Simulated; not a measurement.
# Se4Cm2, r2SCAN: a self-consistent calculation at fixed positions

Program: an electronic-structure code (development build), plane waves with its own PAW datasets. The cell is strained, with displaced atoms. It was generated, and needn't be a real material.

## Input

Lengths are in Å, energies in eV and positions fractional. Keys for the starting density, mixing and convergence are left out.

```yaml
crystal:
  lattice:
    - [4.19491, 0.00626, 0.062824]
    - [0.00626, 4.294436, 0.041667]
    - [0.128364, 0.085134, 8.558574]
  atoms:
    - { symbol: Se, position: [0.970479, 0.99135, 0.977017] }
    - { symbol: Se, position: [0.498291, 0.450689, 0.047] }
    - { symbol: Se, position: [0.481321, 0.004452, 0.611111] }
    - { symbol: Se, position: [0.000158, 0.53159, 0.370505] }
    - { symbol: Cm, position: [0.432104, 0.023977, 0.261087] }
    - { symbol: Cm, position: [0.009653, 0.491111, 0.721562] }
kpoints:
  mp_grid: { grid: [4, 4, 2], shift: [0.0, 0.5, 0.0] }
magnetization:
  spin_polarized: false
scf:
  occupations: { method: fermi_dirac, width: 0.0163 }
  lower_state_search: standard
hamiltonian:
  pseudopotentials: { kind: paw }
  xc: r2scan
basis:
  ecutwfc: 500
```

## Result

- Free energy: -54308.6346 eV per cell, -9051.4391 eV per atom (its zero depends on the PAW datasets)
- Energy extrapolated to zero smearing: -54308.6314 eV per cell
- Valence electrons: 100
- k-points at the start of the run: 16
- Spin: not polarised

Electrons near each atom are the smooth valence density's integral over a sphere (radii in Å: Se 1.40, Cm 1.40). The spheres may overlap, only waves up to 11 Å⁻¹ are summed, and the values aren't ionic charges.

| Atom | Electrons |
|---|---|
| Se 1 | 14.92 |
| Se 2 | 14.99 |
| Se 3 | 15.07 |
| Se 4 | 15.06 |
| Cm 5 | 15.44 |
| Cm 6 | 15.32 |

Long-wave Fourier components of the smooth valence density, as its integral over the cell times exp(-iG·r), in electrons:

| h k l | d, Å | Re | Im |
|---|---|---|---|
| 0 0 1 | 8.555 | 3.34 | -3.74 |
| 0 1 0 | 4.294 | 0.77 | -3.68 |
| 0 0 2 | 4.277 | 0.32 | -6.07 |
| 1 0 0 | 4.194 | 0.95 | -5.29 |
| 0 1 1 | 3.868 | 0.81 | -5.23 |
| 1 0 1 | 3.811 | -3.83 | 14.3 |
| 0 1 -1 | 3.808 | 1.42 | -3.18 |
| 1 0 -1 | 3.722 | 3.33 | -6.63 |
| 0 1 2 | 3.060 | -0.61 | -8.45 |
| 1 0 2 | 3.040 | -3.20 | 32.6 |
| 1 1 0 | 3.004 | -19.6 | 4.68 |
| 0 1 -2 | 3.001 | 8.40 | 7.57 |
| 1 -1 0 | 2.996 | -17.9 | -9.66 |
| 1 0 -2 | 2.951 | -0.06 | -19.9 |

This state isn't known to be the ground state.
